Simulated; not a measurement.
# Ga2Rb2H4, r2SCAN: a self-consistent calculation at fixed positions

Program: an electronic-structure code (development build), plane waves with its own PAW datasets. The cell is a known structure type with other elements put in, at an estimated volume. It was generated, and needn't be a real material.

## Input

Lengths are in Å, energies in eV and positions fractional. Keys for the starting density, mixing and convergence are left out.

```yaml
crystal:
  lattice:
    - [3.340692, 5.494512, 0.0]
    - [3.340692, -5.494512, 0.0]
    - [2.075358, 0.0, -4.88923]
  atoms:
    - { symbol: Ga, position: [0.9967, 0.0033, 0.75] }
    - { symbol: Ga, position: [0.0033, 0.9967, 0.25] }
    - { symbol: Rb, position: [0.3547, 0.6453, 0.75] }
    - { symbol: Rb, position: [0.6453, 0.3547, 0.25] }
    - { symbol: H, position: [0.28, 0.08, 0.908] }
    - { symbol: H, position: [0.92, 0.72, 0.592] }
    - { symbol: H, position: [0.72, 0.92, 0.092] }
    - { symbol: H, position: [0.08, 0.28, 0.408] }
kpoints:
  mp_grid: { grid: [4, 4, 4], shift: [0.0, 0.0, 0.0] }
magnetization:
  spin_polarized: false
scf:
  occupations: { method: fermi_dirac }
  lower_state_search: "off"
hamiltonian:
  pseudopotentials: { kind: paw }
  xc: r2scan
basis:
  ecutwfc: 500
```

## Result

- Free energy: -14197.1337 eV per cell, -1774.6417 eV per atom (its zero depends on the PAW datasets)
- Energy extrapolated to zero smearing: -14197.0618 eV per cell
- Valence electrons: 48
- k-points at the start of the run: 24
- Spin: not polarised

Electrons near each atom are the smooth valence density's integral over a sphere (radii in Å: Ga 1.40, Rb 1.40, H 0.66). The spheres may overlap, only waves up to 11 Å⁻¹ are summed, and the values aren't ionic charges.

| Atom | Electrons |
|---|---|
| Ga 1 | 11.92 |
| Ga 2 | 11.92 |
| Rb 3 | 7.48 |
| Rb 4 | 7.48 |
| H 5 | 0.56 |
| H 6 | 0.56 |
| H 7 | 0.56 |
| H 8 | 0.56 |

Long-wave Fourier components of the smooth valence density, as its integral over the cell times exp(-iG·r), in electrons:

| h k l | d, Å | Re | Im |
|---|---|---|---|
| 1 -1 0 | 5.495 | 20.5 | 0.00 |
| 0 1 0 | 5.367 | 15.8 | 0.00 |
| 1 0 0 | 5.367 | 15.8 | 0.00 |
| 0 1 1 | 4.447 | -7.89 | 0.00 |
| 1 0 1 | 4.447 | 7.89 | 0.00 |
| 1 -1 1 | 3.652 | -9.09 | 0.00 |
| 1 -1 -1 | 3.652 | 9.09 | 0.00 |
| 1 -2 0 | 3.147 | 26.2 | 0.00 |
| 2 -1 0 | 3.147 | 26.2 | 0.00 |
| 0 1 -1 | 3.123 | 8.25 | 0.00 |
| 1 0 -1 | 3.123 | -8.25 | 0.00 |
| 1 1 0 | 3.075 | 25.0 | 0.00 |
| 1 -2 -1 | 2.926 | -0.74 | 0.00 |
| 2 -1 1 | 2.926 | 0.74 | 0.00 |

This state isn't known to be the ground state.
